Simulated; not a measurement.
# InMn3N, a composed functional: a self-consistent calculation at fixed positions

Program: an electronic-structure code (development build), plane waves with its own PAW datasets. The cell is a known structure type with other elements put in, then strained and with its atoms displaced. It was generated, and needn't be a real material.

## Input

Lengths are in Å, energies in eV and positions fractional. Keys for the starting density, mixing and convergence are left out.

```yaml
crystal:
  lattice:
    - [3.980474, 0.072723, -0.096432]
    - [0.072723, 4.071986, -0.062533]
    - [-0.096432, -0.062533, 4.198427]
  atoms:
    - { symbol: In, position: [0.997374, 0.978968, 0.005337], spin: 0.0 }
    - { symbol: Mn, position: [0.948797, 0.489426, 0.478639], spin: 4.5 }
    - { symbol: Mn, position: [0.511034, 0.97263, 0.52086], spin: 4.5 }
    - { symbol: Mn, position: [0.497961, 0.483354, 0.023287], spin: 4.5 }
    - { symbol: "N", position: [0.505011, 0.556863, 0.499222], spin: 0.0 }
kpoints:
  mp_grid: { grid: [5, 5, 4], shift: [0, 0, 0] }
magnetization:
  spin_polarized: true
scf:
  occupations: { method: fermi_dirac }
hamiltonian:
  pseudopotentials: { kind: paw }
  xc:
    exchange: pbe
    correlation: pbe
    exx: { coeff: 0.26, omega: 0.276 }
basis:
  ecutwfc: 420
```

## Result

- Free energy: -17679.3155 eV per cell, -3535.8631 eV per atom (its zero depends on the PAW datasets)
- Energy extrapolated to zero smearing: -17679.2905 eV per cell
- Valence electrons: 63
- k-points at the start of the run: 51
- Spin: collinear
- Total spin moment of the cell: about 3.8 μB

Electrons near each atom are the smooth valence density's integral over a sphere (radii in Å: In 1.40, Mn 1.40, N 1.02). The spheres may overlap, only waves up to 11 Å⁻¹ are summed, and the values aren't ionic charges. The spin moments are the program's own, from other spheres that don't overlap.

| Atom | Electrons | Spin moment, μB |
|---|---|---|
| In 1 | 11.75 | -0.07 |
| Mn 2 | 14.88 | -3.17 |
| Mn 3 | 15.05 | 2.96 |
| Mn 4 | 14.46 | 3.58 |
| N 5 | 5.29 | -0.04 |

Long-wave Fourier components of the smooth valence density, as its integral over the cell times exp(-iG·r), in electrons:

| h k l | d, Å | Re | Im |
|---|---|---|---|
| 0 0 1 | 4.194 | -6.59 | -2.18 |
| 0 1 0 | 4.069 | -6.53 | 2.70 |
| 1 0 0 | 3.975 | -7.13 | 4.78 |
| 0 1 -1 | 2.963 | 1.03 | -6.38 |
| 1 0 -1 | 2.954 | 0.89 | -2.69 |
| 1 1 0 | 2.895 | 0.94 | -3.93 |
| 0 1 1 | 2.879 | 0.04 | 1.58 |
| 1 0 1 | 2.821 | 1.35 | -5.29 |
| 1 -1 0 | 2.795 | 0.73 | -0.81 |
| 1 1 -1 | 2.445 | 29.6 | 8.95 |
| 1 -1 -1 | 2.339 | 29.1 | -0.76 |
| 1 1 1 | 2.324 | 28.0 | 5.50 |
| 1 -1 1 | 2.312 | 27.4 | -3.63 |
| 0 0 2 | 2.097 | 30.2 | -2.56 |

This state isn't known to be the ground state.
